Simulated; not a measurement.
# Re6NiHo2, r2SCAN: a self-consistent calculation at fixed positions

Program: an electronic-structure code (development build), plane waves with its own PAW datasets. The cell is a known structure type with other elements put in, at an estimated volume. It was generated, and needn't be a real material.

## Input

Lengths are in Å, energies in eV and positions fractional. Keys for the starting density, mixing and convergence are left out.

```yaml
crystal:
  lattice:
    - [3.83794681, 0.0, 0.0]
    - [1.9189734, -9.93975648, 0.0]
    - [0.0, 0.0, -3.89594889]
  atoms:
    - { symbol: Re, position: [0.7018, 0.5964, 0.5] }
    - { symbol: Re, position: [0.2982, 0.4036, 0.5] }
    - { symbol: Re, position: [0.0709, 0.8582, 0.5] }
    - { symbol: Re, position: [0.9291, 0.1418, 0.5] }
    - { symbol: Re, position: [0.4291, 0.1418, 0.0] }
    - { symbol: Re, position: [0.5709, 0.8582, 0.0] }
    - { symbol: Ni, position: [0.5, 0.0, 0.5] }
    - { symbol: Ho, position: [0.1781, 0.6438, 0.0] }
    - { symbol: Ho, position: [0.8219, 0.3562, 0.0] }
kpoints:
  mp_grid: { grid: [5, 2, 5], shift: [0.0, 0.0, 0.5] }
magnetization:
  spin_polarized: false
scf:
  occupations: { method: fermi_dirac }
  lower_state_search: standard
hamiltonian:
  pseudopotentials: { kind: paw }
  xc: r2scan
basis:
  ecutwfc: 500
```

## Result

- Free energy: -93778.5496 eV per cell, -10419.8388 eV per atom (its zero depends on the PAW datasets)
- Energy extrapolated to zero smearing: -93778.1525 eV per cell
- Valence electrons: 150
- k-points at the start of the run: 26 (the crystal's symmetry wasn't imposed)
- Spin: not polarised

Electrons near each atom are the smooth valence density's integral over a sphere (radii in Å: Re 1.40, Ni 1.38, Ho 1.40). The spheres may overlap, only waves up to 11 Å⁻¹ are summed, and the values aren't ionic charges.

| Atom | Electrons |
|---|---|
| Re 1 | 13.71 |
| Re 2 | 13.71 |
| Re 3 | 13.79 |
| Re 4 | 13.79 |
| Re 5 | 13.78 |
| Re 6 | 13.78 |
| Ni 7 | 19.06 |
| Ho 8 | 19.43 |
| Ho 9 | 19.43 |

Long-wave Fourier components of the smooth valence density, as its integral over the cell times exp(-iG·r), in electrons:

| h k l | d, Å | Re | Im |
|---|---|---|---|
| 0 1 0 | 9.940 | 5.00 | 0.00 |
| 0 2 0 | 4.970 | 6.35 | 0.00 |
| 0 0 1 | 3.896 | -4.13 | -0.01 |
| 1 0 0 | 3.768 | -7.36 | 0.00 |
| 1 1 0 | 3.768 | -7.35 | 0.00 |
| 0 1 1 | 3.627 | -17.4 | 0.01 |
| 0 1 -1 | 3.627 | -17.4 | -0.01 |
| 1 -1 0 | 3.321 | -28.2 | 0.00 |
| 1 2 0 | 3.321 | -28.2 | 0.00 |
| 0 3 0 | 3.313 | 12.6 | 0.00 |
| 0 2 1 | 3.066 | -26.3 | -0.01 |
| 0 2 -1 | 3.066 | -26.3 | 0.01 |
| 1 -2 0 | 2.761 | -8.39 | 0.00 |
| 1 3 0 | 2.761 | -8.40 | 0.00 |

This state isn't known to be the ground state.
